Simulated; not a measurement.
# SrRuF6, PBE: a self-consistent calculation at fixed positions

Program: an electronic-structure code (development build), plane waves with its own PAW datasets. The cell is a known structure type with other elements put in, then strained and with its atoms displaced. It was generated, and needn't be a real material.

## Input

Lengths are in Å, energies in eV and positions fractional. Keys for the starting density, mixing and convergence are left out.

```yaml
crystal:
  lattice:
    - [3.553842, 2.020017, 2.26084]
    - [-3.564493, 2.081325, 2.221391]
    - [0.047769, -4.112594, 2.251471]
  atoms:
    - { symbol: Sr, position: [0.492462, 0.48734, 0.510135] }
    - { symbol: Ru, position: [0.016589, 0.011936, 0.995543] }
    - { symbol: F, position: [0.268309, 0.913048, 0.270897] }
    - { symbol: F, position: [0.287296, 0.288348, 0.915236] }
    - { symbol: F, position: [0.89545, 0.284629, 0.289953] }
    - { symbol: F, position: [0.721626, 0.066177, 0.701997] }
    - { symbol: F, position: [0.103034, 0.727599, 0.733643] }
    - { symbol: F, position: [0.721239, 0.716895, 0.095475] }
kpoints:
  mp_grid: { grid: [4, 4, 4], shift: [0.0, 0.0, 0.0] }
magnetization:
  spin_polarized: false
scf:
  occupations: { method: fermi_dirac }
  lower_state_search: "off"
hamiltonian:
  pseudopotentials: { kind: paw }
  xc: pbe
basis:
  ecutwfc: 420
```

## Result

- Free energy: -14275.4881 eV per cell, -1784.4360 eV per atom (its zero depends on the PAW datasets)
- Energy extrapolated to zero smearing: -14275.3238 eV per cell
- Valence electrons: 68
- k-points at the start of the run: 36
- Spin: not polarised

Electrons near each atom are the smooth valence density's integral over a sphere (radii in Å: Sr 1.40, Ru 1.40, F 0.96). The spheres may overlap, only waves up to 11 Å⁻¹ are summed, and the values aren't ionic charges.

| Atom | Electrons |
|---|---|
| Sr 1 | 7.97 |
| Ru 2 | 16.76 |
| F 3 | 6.80 |
| F 4 | 6.81 |
| F 5 | 6.74 |
| F 6 | 6.76 |
| F 7 | 6.81 |
| F 8 | 6.72 |

Long-wave Fourier components of the smooth valence density, as its integral over the cell times exp(-iG·r), in electrons:

| h k l | d, Å | Re | Im |
|---|---|---|---|
| 0 0 1 | 4.553 | 11.4 | 0.29 |
| 1 0 0 | 4.546 | 11.2 | -1.43 |
| 0 1 0 | 4.540 | 11.7 | -0.57 |
| 0 1 -1 | 3.585 | 12.0 | 0.13 |
| 1 -1 0 | 3.559 | 12.4 | -0.72 |
| 1 0 -1 | 3.532 | 10.8 | -2.11 |
| 1 0 1 | 2.974 | 12.6 | -2.56 |
| 1 1 0 | 2.950 | 12.3 | -0.48 |
| 0 1 1 | 2.940 | 10.1 | 1.06 |
| 1 -1 1 | 2.832 | 14.8 | -0.62 |
| 1 1 -1 | 2.798 | 16.1 | -2.19 |
| 1 -1 -1 | 2.777 | 17.5 | -2.22 |
| 0 0 2 | 2.277 | -2.57 | -0.38 |
| 2 0 0 | 2.273 | -4.57 | -1.27 |

This state isn't known to be the ground state.
